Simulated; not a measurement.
# Bi4Pb2ZnS9, r2SCAN: a self-consistent calculation at fixed positions

Program: an electronic-structure code (development build), plane waves with its own PAW datasets. The cell is a known structure type with other elements put in, at an estimated volume. It was generated, and needn't be a real material.

## Input

Lengths are in Å, energies in eV and positions fractional. Keys for the starting density, mixing and convergence are left out.

```yaml
crystal:
  lattice:
    - [0.0, 4.014308, 0.0]
    - [6.583424, -2.007154, 0.0]
    - [2.599222, 0.0, -14.939059]
  atoms:
    - { symbol: Bi, position: [0.74841, 0.49682, 0.87418] }
    - { symbol: Bi, position: [0.25159, 0.50318, 0.12582] }
    - { symbol: Bi, position: [0.34673, 0.69346, 0.56472] }
    - { symbol: Bi, position: [0.65327, 0.30654, 0.43528] }
    - { symbol: Pb, position: [0.04613, 0.09226, 0.68288] }
    - { symbol: Pb, position: [0.95387, 0.90774, 0.31712] }
    - { symbol: Zn, position: [0.0, 0.0, 0.0] }
    - { symbol: S, position: [0.6358, 0.2716, 0.0361] }
    - { symbol: S, position: [0.3642, 0.7284, 0.9639] }
    - { symbol: S, position: [0.1138, 0.2276, 0.844] }
    - { symbol: S, position: [0.8862, 0.7724, 0.156] }
    - { symbol: S, position: [0.0, 0.0, 0.5] }
    - { symbol: S, position: [0.7064, 0.4128, 0.6146] }
    - { symbol: S, position: [0.2936, 0.5872, 0.3854] }
    - { symbol: S, position: [0.4085, 0.817, 0.7266] }
    - { symbol: S, position: [0.5915, 0.183, 0.2734] }
kpoints:
  mp_grid: { grid: [5, 3, 2], shift: [0.5, 0.0, 0.5] }
magnetization:
  spin_polarized: false
scf:
  occupations: { method: fermi_dirac, width: 0.0237 }
  lower_state_search: "off"
hamiltonian:
  pseudopotentials: { kind: paw }
  xc: r2scan
basis:
  ecutwfc: 500
```

## Result

- Free energy: -84971.4799 eV per cell, -5310.7175 eV per atom (its zero depends on the PAW datasets)
- Energy extrapolated to zero smearing: -84971.4799 eV per cell
- Valence electrons: 154
- k-points at the start of the run: 15
- Spin: not polarised

Electrons near each atom are the smooth valence density's integral over a sphere (radii in Å: Bi 1.40, Pb 1.40, Zn 1.40, S 1.32). The spheres may overlap, only waves up to 11 Å⁻¹ are summed, and the values aren't ionic charges.

| Atom | Electrons |
|---|---|
| Bi 1 | 12.58 |
| Bi 2 | 12.58 |
| Bi 3 | 12.65 |
| Bi 4 | 12.65 |
| Pb 5 | 11.97 |
| Pb 6 | 11.97 |
| Zn 7 | 10.81 |
| S 8 | 5.25 |
| S 9 | 5.25 |
| S 10 | 5.29 |
| S 11 | 5.29 |
| S 12 | 5.33 |
| S 13 | 5.31 |
| S 14 | 5.31 |
| S 15 | 5.30 |
| S 16 | 5.30 |

Long-wave Fourier components of the smooth valence density, as its integral over the cell times exp(-iG·r), in electrons:

| h k l | d, Å | Re | Im |
|---|---|---|---|
| 0 0 1 | 14.939 | -4.01 | 0.00 |
| 0 0 2 | 7.470 | 14.5 | 0.00 |
| 0 1 0 | 6.486 | -2.68 | 0.00 |
| 0 1 1 | 6.361 | -3.40 | 0.00 |
| 0 1 -1 | 5.609 | -9.18 | 0.00 |
| 0 1 2 | 5.375 | 0.63 | 0.00 |
| 0 0 3 | 4.980 | 9.13 | 0.00 |
| 0 1 -2 | 4.528 | -16.6 | 0.00 |
| 0 1 3 | 4.324 | 20.1 | 0.00 |
| 1 0 0 | 3.835 | 11.9 | 0.00 |
| 1 -1 0 | 3.835 | 11.9 | 0.00 |
| 1 0 1 | 3.761 | 11.1 | 0.00 |
| 1 -1 -1 | 3.761 | 11.1 | 0.00 |
| 0 0 4 | 3.735 | -10.9 | 0.00 |

This state isn't known to be the ground state.
